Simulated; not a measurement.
# Tl2HgGeIn4, PBE0: a self-consistent calculation at fixed positions

Program: an electronic-structure code (development build), plane waves with its own PAW datasets. The cell is a known structure type with other elements put in, at an estimated volume. It was generated, and needn't be a real material.

## Input

Lengths are in Å, energies in eV and positions fractional. Keys for the starting density, mixing and convergence are left out.

```yaml
crystal:
  lattice:
    - [-3.982992, 3.982992, 3.368798]
    - [3.982992, -3.982992, 3.368798]
    - [3.982992, 3.982992, -3.368798]
  atoms:
    - { symbol: Tl, position: [0.5, 0.0, 0.5] }
    - { symbol: Tl, position: [0.0, 0.5, 0.5] }
    - { symbol: Hg, position: [0.5, 0.5, 0.0] }
    - { symbol: Ge, position: [0.0, 0.0, 0.0] }
    - { symbol: In, position: [0.40113, 0.40113, 0.35148] }
    - { symbol: In, position: [0.59887, 0.95035, 0.0] }
    - { symbol: In, position: [0.04965, 0.04965, 0.64852] }
    - { symbol: In, position: [0.95035, 0.59887, 0.0] }
kpoints:
  mp_grid: { grid: [2, 2, 2], shift: [0, 0, 0] }
magnetization:
  spin_polarized: false
scf:
  occupations: { method: fermi_dirac, width: 0.0183 }
hamiltonian:
  pseudopotentials: { kind: paw }
  xc: pbe0
basis:
  ecutwfc: 420
```

## Result

The hybrid ran on the mesh above. Its free energy and density were then corrected to a 4×4×3 mesh, by adding the change that a PBE run showed between the two meshes.

- Free energy: -63400.3115 eV per cell, -7925.0389 eV per atom (its zero depends on the PAW datasets)
- Valence electrons: 112
- k-points at the start of the run: 4
- Spin: not polarised

Electrons near each atom are the smooth valence density's integral over a sphere (radii in Å: Tl 1.40, Hg 1.40, Ge 1.40, In 1.40). The spheres may overlap, only waves up to 11 Å⁻¹ are summed, and the values aren't ionic charges.

| Atom | Electrons |
|---|---|
| Tl 1 | 11.23 |
| Tl 2 | 11.23 |
| Hg 3 | 18.73 |
| Ge 4 | 13.23 |
| In 5 | 11.47 |
| In 6 | 11.47 |
| In 7 | 11.47 |
| In 8 | 11.47 |

Long-wave Fourier components of the smooth valence density, as its integral over the cell times exp(-iG·r), in electrons:

| h k l | d, Å | Re | Im |
|---|---|---|---|
| 0 0 1 | 5.633 | 17.3 | 0.00 |
| 1 -1 0 | 5.633 | 17.2 | 0.00 |
| 1 0 -1 | 5.144 | -1.77 | 0.00 |
| 0 1 0 | 5.144 | -1.77 | 0.00 |
| 0 1 -1 | 5.144 | -1.77 | 0.00 |
| 1 0 0 | 5.144 | -1.77 | 0.00 |
| 1 -1 -1 | 3.983 | 21.8 | 0.01 |
| 1 -1 1 | 3.983 | 21.8 | -0.01 |
| 1 1 -1 | 3.369 | 8.00 | 0.02 |
| 2 -1 0 | 3.149 | -4.31 | -22.2 |
| 2 -1 -1 | 3.149 | -4.32 | -22.2 |
| 0 1 1 | 3.149 | -4.33 | 22.2 |
| 0 1 -2 | 3.149 | -4.31 | 22.2 |
| 1 0 1 | 3.149 | -4.33 | 22.2 |

This state isn't known to be the ground state.
